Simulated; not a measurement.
# Na, PBE: a self-consistent calculation at fixed positions

Program: an electronic-structure code (development build), plane waves with its own PAW datasets. The cell is a known structure type with other elements put in, at an estimated volume. It was generated, and needn't be a real material.

## Input

Lengths are in Å, energies in eV and positions fractional. Keys for the starting density, mixing and convergence are left out.

```yaml
crystal:
  lattice:
    - [-2.161458, 2.161458, 2.161458]
    - [2.161458, -2.161458, 2.161458]
    - [2.161458, 2.161458, -2.161458]
  atoms:
    - { symbol: Na, position: [0.0, 0.0, 0.0] }
kpoints:
  mp_grid: { grid: [6, 6, 6], shift: [0.0, 0.0, 0.0] }
magnetization:
  spin_polarized: false
scf:
  occupations: { method: fermi_dirac }
  lower_state_search: "off"
hamiltonian:
  pseudopotentials: { kind: paw }
  xc: pbe
basis:
  ecutwfc: 420
```

## Result

- Free energy: -1486.3993 eV per cell, -1486.3993 eV per atom (its zero depends on the PAW datasets)
- Energy extrapolated to zero smearing: -1486.3835 eV per cell
- Valence electrons: 9
- k-points at the start of the run: 16
- Spin: not polarised

Electrons near each atom are the smooth valence density's integral over a sphere (radii in Å: Na 1.40). The spheres may overlap, only waves up to 11 Å⁻¹ are summed, and the values aren't ionic charges.

| Atom | Electrons |
|---|---|
| Na 1 | 8.20 |

Long-wave Fourier components of the smooth valence density, as its integral over the cell times exp(-iG·r), in electrons:

| h k l | d, Å | Re | Im |
|---|---|---|---|
| 0 0 1 | 3.057 | 6.67 | 0.00 |
| 0 1 0 | 3.057 | 6.67 | 0.00 |
| 0 1 -1 | 3.057 | 6.67 | 0.00 |
| 1 0 0 | 3.057 | 6.67 | 0.00 |
| 1 -1 0 | 3.057 | 6.67 | 0.00 |
| 1 0 -1 | 3.057 | 6.67 | 0.00 |
| 1 1 -1 | 2.162 | 5.64 | 0.00 |
| 1 -1 1 | 2.162 | 5.64 | 0.00 |
| 1 -1 -1 | 2.162 | 5.64 | 0.00 |
| 0 2 -1 | 1.765 | 4.80 | 0.00 |
| 1 0 1 | 1.765 | 4.80 | 0.00 |
| 1 1 0 | 1.765 | 4.80 | 0.00 |
| 0 1 1 | 1.765 | 4.80 | 0.00 |
| 0 1 -2 | 1.765 | 4.80 | 0.00 |

This state isn't known to be the ground state.
